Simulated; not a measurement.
# HgCl2, r2SCAN: a self-consistent calculation at fixed positions

Program: an electronic-structure code (development build), plane waves with its own PAW datasets. The cell is a known structure type with other elements put in, at an estimated volume. It was generated, and needn't be a real material.

## Input

Lengths are in Å, energies in eV and positions fractional. Keys for the starting density, mixing and convergence are left out.

```yaml
crystal:
  lattice:
    - [1.194228, -3.67219, 0.0]
    - [0.0, 2.03028, -3.284683]
    - [6.243006, 0.0, 0.0]
  atoms:
    - { symbol: Hg, position: [0.0, 0.0, 0.0] }
    - { symbol: Cl, position: [0.5, 0.75, 0.75] }
    - { symbol: Cl, position: [0.5, 0.25, 0.25] }
kpoints:
  mp_grid: { grid: [6, 6, 3], shift: [0.0, 0.0, 0.5] }
magnetization:
  spin_polarized: false
scf:
  occupations: { method: methfessel_paxton, width: 0.0232 }
  lower_state_search: "off"
hamiltonian:
  pseudopotentials: { kind: paw }
  xc: r2scan
basis:
  ecutwfc: 500
```

## Result

- Free energy: -15997.1081 eV per cell, -5332.3694 eV per atom (its zero depends on the PAW datasets)
- Energy extrapolated to zero smearing: -15997.1081 eV per cell
- Valence electrons: 34
- k-points at the start of the run: 34
- Spin: not polarised

Electrons near each atom are the smooth valence density's integral over a sphere (radii in Å: Hg 1.40, Cl 1.28). The spheres may overlap, only waves up to 11 Å⁻¹ are summed, and the values aren't ionic charges.

| Atom | Electrons |
|---|---|
| Hg 1 | 18.42 |
| Cl 2 | 6.19 |
| Cl 3 | 6.19 |

Long-wave Fourier components of the smooth valence density, as the integral over the cell of the density times exp(-iG·r), in electrons:

| h k l | d, Å | Re | Im |
|---|---|---|---|
| 0 0 1 | 5.831 | 17.2 | 0.00 |
| 0 1 0 | 3.285 | 13.3 | 0.00 |
| 1 0 1 | 3.285 | 13.3 | 0.00 |
| 1 -1 0 | 3.285 | 13.3 | 0.00 |
| 0 1 1 | 3.124 | 5.50 | 0.00 |
| 1 -1 1 | 3.124 | 5.50 | 0.00 |
| 1 0 0 | 3.124 | 5.50 | 0.00 |
| 0 0 2 | 2.916 | 5.57 | 0.00 |
| 0 1 -1 | 2.656 | 17.0 | 0.00 |
| 1 0 2 | 2.656 | 17.0 | 0.00 |
| 1 -1 -1 | 2.656 | 17.0 | 0.00 |
| 0 1 2 | 2.417 | 10.1 | 0.00 |
| 1 -1 2 | 2.417 | 10.1 | 0.00 |
| 1 0 -1 | 2.417 | 10.1 | 0.00 |

This state isn't known to be the ground state.
